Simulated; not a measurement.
# Sc4Sn2Pd4, PBE: a self-consistent calculation at fixed positions

Program: an electronic-structure code (development build), plane waves with its own PAW datasets. The cell is a known structure type with other elements put in, then strained and with its atoms displaced. It was generated, and needn't be a real material.

## Input

Lengths are in Å, energies in eV and positions fractional. Keys for the starting density, mixing and convergence are left out.

```yaml
crystal:
  lattice:
    - [7.532422, -0.10256, -0.033605]
    - [-0.10256, 7.433042, -0.047647]
    - [-0.016014, -0.022706, 3.504623]
  atoms:
    - { symbol: Sc, position: [0.155656, 0.663295, 0.496728] }
    - { symbol: Sc, position: [0.328965, 0.163542, 0.488423] }
    - { symbol: Sc, position: [0.847388, 0.328841, 0.478515] }
    - { symbol: Sc, position: [0.662105, 0.820512, 0.460045] }
    - { symbol: Sn, position: [0.009361, 0.025702, 0.965874] }
    - { symbol: Sn, position: [0.498393, 0.528946, 0.977863] }
    - { symbol: Pd, position: [0.374494, 0.887812, 0.000448] }
    - { symbol: Pd, position: [0.128887, 0.377073, 0.002219] }
    - { symbol: Pd, position: [0.614796, 0.125198, 0.963524] }
    - { symbol: Pd, position: [0.868347, 0.613782, 0.986751] }
kpoints:
  mp_grid: { grid: [3, 3, 5], shift: [0.5, 0.5, 0.5] }
magnetization:
  spin_polarized: false
scf:
  occupations: { method: fermi_dirac }
  lower_state_search: "off"
hamiltonian:
  pseudopotentials: { kind: paw }
  xc: pbe
basis:
  ecutwfc: 420
```

## Result

- Free energy: -48491.2661 eV per cell, -4849.1266 eV per atom (its zero depends on the PAW datasets)
- Energy extrapolated to zero smearing: -48491.1858 eV per cell
- Valence electrons: 144
- k-points at the start of the run: 23
- Spin: not polarised

Electrons near each atom are the smooth valence density's integral over a sphere (radii in Å: Sc 1.40, Sn 1.40, Pd 1.40). The spheres may overlap, only waves up to 11 Å⁻¹ are summed, and the values aren't ionic charges.

| Atom | Electrons |
|---|---|
| Sc 1 | 9.52 |
| Sc 2 | 9.58 |
| Sc 3 | 9.56 |
| Sc 4 | 9.53 |
| Sn 5 | 12.28 |
| Sn 6 | 12.27 |
| Pd 7 | 17.49 |
| Pd 8 | 17.48 |
| Pd 9 | 17.41 |
| Pd 10 | 17.44 |

Long-wave Fourier components of the smooth valence density, as its integral over the cell times exp(-iG·r), in electrons:

| h k l | d, Å | Re | Im |
|---|---|---|---|
| 1 0 0 | 7.530 | -0.21 | -1.88 |
| 0 1 0 | 7.431 | -0.48 | -1.23 |
| 1 -1 0 | 5.363 | -17.0 | 1.47 |
| 1 1 0 | 5.218 | -20.6 | -6.87 |
| 2 0 0 | 3.765 | 6.48 | -1.18 |
| 0 2 0 | 3.715 | 6.93 | -7.74 |
| 0 0 1 | 3.504 | 41.8 | 3.67 |
| 2 -1 0 | 3.396 | 14.3 | 0.67 |
| 1 -2 0 | 3.369 | -15.8 | -3.63 |
| 2 1 0 | 3.322 | -11.2 | -1.32 |
| 1 2 0 | 3.296 | 15.6 | -0.98 |
| 1 0 -1 | 3.188 | -0.95 | -0.44 |
| 0 1 -1 | 3.186 | -1.62 | -2.36 |
| 1 0 1 | 3.166 | -2.98 | -1.14 |

This state isn't known to be the ground state.
